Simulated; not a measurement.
# Sn12Gd4, PBE: a self-consistent calculation at fixed positions

Program: an electronic-structure code (development build), plane waves with its own PAW datasets. The cell is a slab in vacuum. It was generated, and needn't be a real material.

## Input

Lengths are in Å, energies in eV and positions fractional. Keys for the starting density, mixing and convergence are left out.

```yaml
crystal:
  lattice:
    - [4.450337, 0.0, 0.0]
    - [-1.648946, 10.979139, 0.0]
    - [0.0, 0.0, 20.762443]
  atoms:
    - { symbol: Sn, position: [0.910363, 0.812117, 0.152497] }
    - { symbol: Sn, position: [0.87446, 0.774824, 0.366772] }
    - { symbol: Sn, position: [0.254325, 0.530519, 0.05298] }
    - { symbol: Sn, position: [0.254662, 0.502798, 0.26482] }
    - { symbol: Gd, position: [0.763224, 0.529256, 0.161402] }
    - { symbol: Gd, position: [0.804509, 0.542142, 0.359967] }
    - { symbol: Sn, position: [0.125058, 0.298127, 0.161437] }
    - { symbol: Sn, position: [0.178557, 0.298227, 0.365361] }
    - { symbol: Gd, position: [0.021359, 0.999166, 0.056036] }
    - { symbol: Gd, position: [0.04533, 0.996337, 0.249681] }
    - { symbol: Sn, position: [0.619682, 0.248814, 0.044001] }
    - { symbol: Sn, position: [0.621975, 0.265533, 0.250575] }
    - { symbol: Sn, position: [0.594448, 0.059652, 0.135643] }
    - { symbol: Sn, position: [0.53017, 0.074012, 0.357701] }
    - { symbol: Sn, position: [0.436413, 0.769355, 0.0612] }
    - { symbol: Sn, position: [0.377755, 0.765814, 0.265872] }
kpoints:
  mp_grid: { grid: [4, 2, 1], shift: [0.5, 0.0, 0.0] }
magnetization:
  spin_polarized: false
scf:
  occupations: { method: fermi_dirac }
  lower_state_search: "off"
hamiltonian:
  pseudopotentials: { kind: paw }
  xc: pbe
basis:
  ecutwfc: 420
```

## Result

- Free energy: -109590.3971 eV per cell, -6849.3998 eV per atom (its zero depends on the PAW datasets)
- Energy extrapolated to zero smearing: -109588.6731 eV per cell
- Valence electrons: 240
- k-points at the start of the run: 4
- Spin: not polarised

Electrons near each atom are the smooth valence density's integral over a sphere (radii in Å: Sn 1.40, Gd 1.40). The spheres may overlap, only waves up to 11 Å⁻¹ are summed, and the values aren't ionic charges.

| Atom | Electrons |
|---|---|
| Sn 1 | 12.42 |
| Sn 2 | 12.33 |
| Sn 3 | 12.22 |
| Sn 4 | 12.45 |
| Gd 5 | 15.89 |
| Gd 6 | 16.02 |
| Sn 7 | 12.23 |
| Sn 8 | 12.13 |
| Gd 9 | 16.00 |
| Gd 10 | 15.89 |
| Sn 11 | 12.12 |
| Sn 12 | 12.24 |
| Sn 13 | 12.44 |
| Sn 14 | 12.11 |
| Sn 15 | 12.30 |
| Sn 16 | 12.21 |

Long-wave Fourier components of the smooth valence density, as its integral over the cell times exp(-iG·r), in electrons:

| h k l | d, Å | Re | Im |
|---|---|---|---|
| 0 0 1 | 20.762 | 48.5 | -172 |
| 0 1 0 | 10.979 | -0.29 | -0.01 |
| 0 0 2 | 10.381 | -40.8 | -27.1 |
| 0 1 1 | 9.706 | 10.6 | 2.76 |
| 0 1 -1 | 9.706 | 10.4 | -2.88 |
| 0 1 2 | 7.543 | 6.63 | -9.73 |
| 0 1 -2 | 7.543 | 5.90 | 11.9 |
| 0 0 3 | 6.921 | 29.8 | -33.1 |
| 0 1 3 | 5.855 | 2.18 | -1.68 |
| 0 1 -3 | 5.855 | -5.14 | 5.42 |
| 0 2 0 | 5.490 | 10.1 | -1.84 |
| 0 2 1 | 5.307 | 7.82 | -6.06 |
| 0 2 -1 | 5.307 | 6.23 | 10.5 |
| 0 0 4 | 5.191 | -24.2 | -40.2 |

This state isn't known to be the ground state.
